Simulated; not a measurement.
# Hg8O4Cl4, r2SCAN: a self-consistent calculation at fixed positions

Program: an electronic-structure code (development build), plane waves with its own PAW datasets. The cell matches entry 9012342 of the Crystallography Open Database, at 0.984 times its volume per atom.

## Input

Lengths are in Å, energies in eV and positions fractional. Keys for the starting density, mixing and convergence are left out.

```yaml
crystal:
  lattice:
    - [5.94515311, 2.93651669, 0.0]
    - [5.94515311, -2.93651669, 0.0]
    - [2.53065666, 0.0, -9.06991724]
  atoms:
    - { symbol: Hg, position: [0.5, 0.0, 0.0] }
    - { symbol: Hg, position: [0.0, 0.5, 0.5] }
    - { symbol: Hg, position: [0.5908, 0.4092, 0.75] }
    - { symbol: Hg, position: [0.4092, 0.5908, 0.25] }
    - { symbol: Hg, position: [0.1455, 0.7569, 0.8964] }
    - { symbol: Hg, position: [0.2431, 0.8545, 0.6036] }
    - { symbol: Hg, position: [0.8545, 0.2431, 0.1036] }
    - { symbol: Hg, position: [0.7569, 0.1455, 0.3964] }
    - { symbol: O, position: [0.255, 0.9036, 0.0609] }
    - { symbol: O, position: [0.0964, 0.745, 0.4391] }
    - { symbol: O, position: [0.745, 0.0964, 0.9391] }
    - { symbol: O, position: [0.9036, 0.255, 0.5609] }
    - { symbol: Cl, position: [0.4875, 0.9009, 0.3553] }
    - { symbol: Cl, position: [0.0991, 0.5125, 0.1447] }
    - { symbol: Cl, position: [0.5125, 0.0991, 0.6447] }
    - { symbol: Cl, position: [0.9009, 0.4875, 0.8553] }
kpoints:
  mp_grid: { grid: [4, 4, 2], shift: [0.5, 0.5, 0.0] }
magnetization:
  spin_polarized: false
scf:
  occupations: { method: fermi_dirac }
  lower_state_search: "off"
hamiltonian:
  pseudopotentials: { kind: paw }
  xc: r2scan
basis:
  ecutwfc: 500
```

## Result

- Free energy: -117229.2443 eV per cell, -7326.8278 eV per atom (its zero depends on the PAW datasets)
- Energy extrapolated to zero smearing: -117229.2443 eV per cell
- Valence electrons: 212
- k-points at the start of the run: 12
- Spin: not polarised

Electrons near each atom are the smooth valence density's integral over a sphere (radii in Å: Hg 1.40, O 0.95, Cl 1.28). The spheres may overlap, only waves up to 11 Å⁻¹ are summed, and the values aren't ionic charges.

| Atom | Electrons |
|---|---|
| Hg 1 | 18.73 |
| Hg 2 | 18.73 |
| Hg 3 | 18.61 |
| Hg 4 | 18.61 |
| Hg 5 | 18.58 |
| Hg 6 | 18.58 |
| Hg 7 | 18.58 |
| Hg 8 | 18.58 |
| O 9 | 5.65 |
| O 10 | 5.65 |
| O 11 | 5.65 |
| O 12 | 5.65 |
| Cl 13 | 6.21 |
| Cl 14 | 6.21 |
| Cl 15 | 6.21 |
| Cl 16 | 6.21 |

Long-wave Fourier components of the smooth valence density, as its integral over the cell times exp(-iG·r), in electrons:

| h k l | d, Å | Re | Im |
|---|---|---|---|
| 1 1 0 | 5.726 | 50.8 | 0.00 |
| 0 1 0 | 5.226 | 0.14 | 0.00 |
| 1 0 0 | 5.226 | 0.14 | 0.00 |
| 0 1 1 | 4.789 | 8.38 | 0.00 |
| 1 0 1 | 4.789 | -8.38 | 0.00 |
| 0 0 2 | 4.535 | 26.8 | 0.00 |
| 0 1 -1 | 4.306 | 20.0 | 0.00 |
| 1 0 -1 | 4.306 | -20.0 | 0.00 |
| 1 1 2 | 4.137 | -69.9 | 0.00 |
| 0 1 2 | 3.654 | 22.1 | 0.00 |
| 1 0 2 | 3.654 | 22.1 | 0.00 |
| 1 2 1 | 3.257 | -52.1 | 0.00 |
| 2 1 1 | 3.257 | 52.1 | 0.00 |
| 0 1 -2 | 3.234 | 44.4 | 0.00 |

This state isn't known to be the ground state.
